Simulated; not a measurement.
# PbNiF6, PBE +U: a self-consistent calculation at fixed positions

Program: an electronic-structure code (development build), plane waves with its own PAW datasets. The cell is strained, with displaced atoms. It was generated, and needn't be a real material.

## Input

Lengths are in Å, energies in eV and positions fractional. Keys for the starting density, mixing and convergence are left out.

```yaml
crystal:
  lattice:
    - [2.647461, 4.645395, -0.080743]
    - [-2.49017, 4.554583, -0.068823]
    - [-0.063107, -3.144003, 4.714008]
  atoms:
    - { symbol: Pb, position: [0.507243, 0.54046, 0.506786] }
    - { symbol: Ni, position: [0.961307, 0.993421, 0.978946] }
    - { symbol: F, position: [0.257342, 0.63176, 0.782966] }
    - { symbol: F, position: [0.870613, 0.295632, 0.772513] }
    - { symbol: F, position: [0.642683, 0.846228, 0.762969] }
    - { symbol: F, position: [0.749756, 0.33293, 0.226358] }
    - { symbol: F, position: [0.124587, 0.777815, 0.301288] }
    - { symbol: F, position: [0.383727, 0.053547, 0.203443] }
kpoints:
  mp_grid: { grid: [4, 4, 4], shift: [0.0, 0.5, 0.5] }
magnetization:
  spin_polarized: true
scf:
  occupations: { method: fermi_dirac, width: 0.0474 }
hamiltonian:
  pseudopotentials: { kind: paw }
  xc: pbe
  hubbard:
    projectors: all-electron-ortho-atomic
    sites: [{ species: Ni, l: d, u_eff: 1.17 }]
total_charge: 1
basis:
  ecutwfc: 420
```

## Result

- Free energy: -22594.1771 eV per cell, -2824.2721 eV per atom (its zero depends on the PAW datasets)
- Energy extrapolated to zero smearing: -22594.1767 eV per cell
- Valence electrons: 73
- k-points at the start of the run: 32
- Spin: collinear
- Total spin moment of the cell: about 1.0 μB

Electrons near each atom are the smooth valence density's integral over a sphere (radii in Å: Pb 1.40, Ni 1.38, F 0.96). The spheres may overlap, only waves up to 11 Å⁻¹ are summed, and the values aren't ionic charges. The spin moments are the program's own, from other spheres that don't overlap.

| Atom | Electrons | Spin moment, μB |
|---|---|---|
| Pb 1 | 12.82 | 0.00 |
| Ni 2 | 17.64 | 0.96 |
| F 3 | 6.59 | -0.04 |
| F 4 | 6.66 | 0.05 |
| F 5 | 6.91 | 0.01 |
| F 6 | 6.70 | -0.01 |
| F 7 | 6.73 | 0.04 |
| F 8 | 6.53 | -0.08 |

Eigenvalues of the Hubbard occupation matrices (spin up; spin down):

- Ni 2 3d: 0.54 0.99 1.00 1.00 1.00; 0.19 0.33 1.00 1.00 1.00

Long-wave Fourier components of the smooth valence density, as its integral over the cell times exp(-iG·r), in electrons:

| h k l | d, Å | Re | Im |
|---|---|---|---|
| 0 0 1 | 4.662 | 8.70 | 2.87 |
| 1 1 -1 | 4.409 | 4.07 | 5.54 |
| 1 0 0 | 4.303 | 4.91 | 4.85 |
| 0 1 0 | 4.198 | 7.13 | 5.33 |
| 1 0 -1 | 3.849 | 26.0 | 2.08 |
| 1 1 0 | 3.784 | 28.5 | -2.14 |
| 0 1 -1 | 3.757 | 27.9 | -0.15 |
| 1 1 -2 | 2.828 | 18.6 | -3.24 |
| 1 0 1 | 2.747 | 12.0 | 5.11 |
| 0 1 1 | 2.725 | 14.6 | -6.90 |
| 2 1 -1 | 2.672 | 2.19 | 1.81 |
| 1 2 -1 | 2.592 | 8.13 | -1.81 |
| 1 -1 0 | 2.568 | 2.24 | 3.37 |
| 1 0 -2 | 2.404 | 4.24 | -6.65 |

This state isn't known to be the ground state.
